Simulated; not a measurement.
# O2Na5SNi, a composed functional: a self-consistent calculation at fixed positions

Program: an electronic-structure code (development build), plane waves with its own PAW datasets. The cell is a slab in vacuum. It was generated, and needn't be a real material.

## Input

Lengths are in Å, energies in eV and positions fractional. Keys for the starting density, mixing and convergence are left out.

```yaml
crystal:
  lattice:
    - [4.501592, 0.0, 0.0]
    - [-0.002297, 4.572305, 0.0]
    - [0.0, 0.0, 22.96382963]
  atoms:
    - { symbol: O, position: [0.94256, 0.017266, 0.61795951] }
    - { symbol: O, position: [0.967843, 0.005665, 0.46936845] }
    - { symbol: Na, position: [0.961915, 0.523073, 0.62985268] }
    - { symbol: Na, position: [0.443069, 0.97398, 0.62569282] }
    - { symbol: Na, position: [0.951348, 0.489475, 0.4522526] }
    - { symbol: Na, position: [0.485643, 0.011047, 0.45681445] }
    - { symbol: S, position: [0.473575, 0.499235, 0.37209662] }
    - { symbol: Na, position: [0.009466, 0.016952, 0.37014732] }
    - { symbol: Ni, position: [0.949924, 0.005673, 0.54192457] }
kpoints:
  mp_grid: { grid: [4, 4, 1], shift: [0.0, 0.5, 0.0] }
magnetization:
  spin_polarized: false
scf:
  occupations: { method: fermi_dirac }
  lower_state_search: "off"
hamiltonian:
  pseudopotentials: { kind: paw }
  xc: { exchange: slater, correlation: pbe }
efield:
  axis: 3
  dipole_correction: true
basis:
  ecutwfc: 420
```

## Result

- Free energy: -14966.4514 eV per cell, -1662.9390 eV per atom (its zero depends on the PAW datasets)
- Energy extrapolated to zero smearing: -14966.3132 eV per cell
- Valence electrons: 81
- k-points at the start of the run: 8
- Spin: not polarised

Electrons near each atom are the smooth valence density's integral over a sphere (radii in Å: O 0.95, Na 1.40, S 1.32, Ni 1.38). The spheres may overlap, only waves up to 11 Å⁻¹ are summed, and the values aren't ionic charges.

| Atom | Electrons |
|---|---|
| O 1 | 5.60 |
| O 2 | 5.68 |
| Na 3 | 8.36 |
| Na 4 | 8.39 |
| Na 5 | 8.44 |
| Na 6 | 8.46 |
| S 7 | 5.07 |
| Na 8 | 8.26 |
| Ni 9 | 18.68 |

Long-wave Fourier components of the smooth valence density, as its integral over the cell times exp(-iG·r), in electrons:

| h k l | d, Å | Re | Im |
|---|---|---|---|
| 0 0 1 | 22.964 | -67.4 | 4.52 |
| 0 0 2 | 11.482 | 34.6 | -6.01 |
| 0 0 3 | 7.655 | -1.51 | 3.16 |
| 0 0 4 | 5.741 | -15.6 | 2.98 |
| 0 0 5 | 4.593 | 12.7 | -9.39 |
| 0 1 0 | 4.572 | 29.7 | -0.89 |
| 1 0 0 | 4.502 | 28.5 | 7.46 |
| 0 1 1 | 4.484 | -28.8 | 5.63 |
| 0 1 -1 | 4.484 | -24.7 | -3.42 |
| 1 0 1 | 4.418 | -27.3 | -3.06 |
| 1 0 -1 | 4.418 | -23.0 | -11.4 |
| 0 1 2 | 4.248 | 21.9 | -9.81 |
| 0 1 -2 | 4.248 | 16.1 | 6.68 |
| 1 0 2 | 4.191 | 19.9 | -0.67 |

This state isn't known to be the ground state.
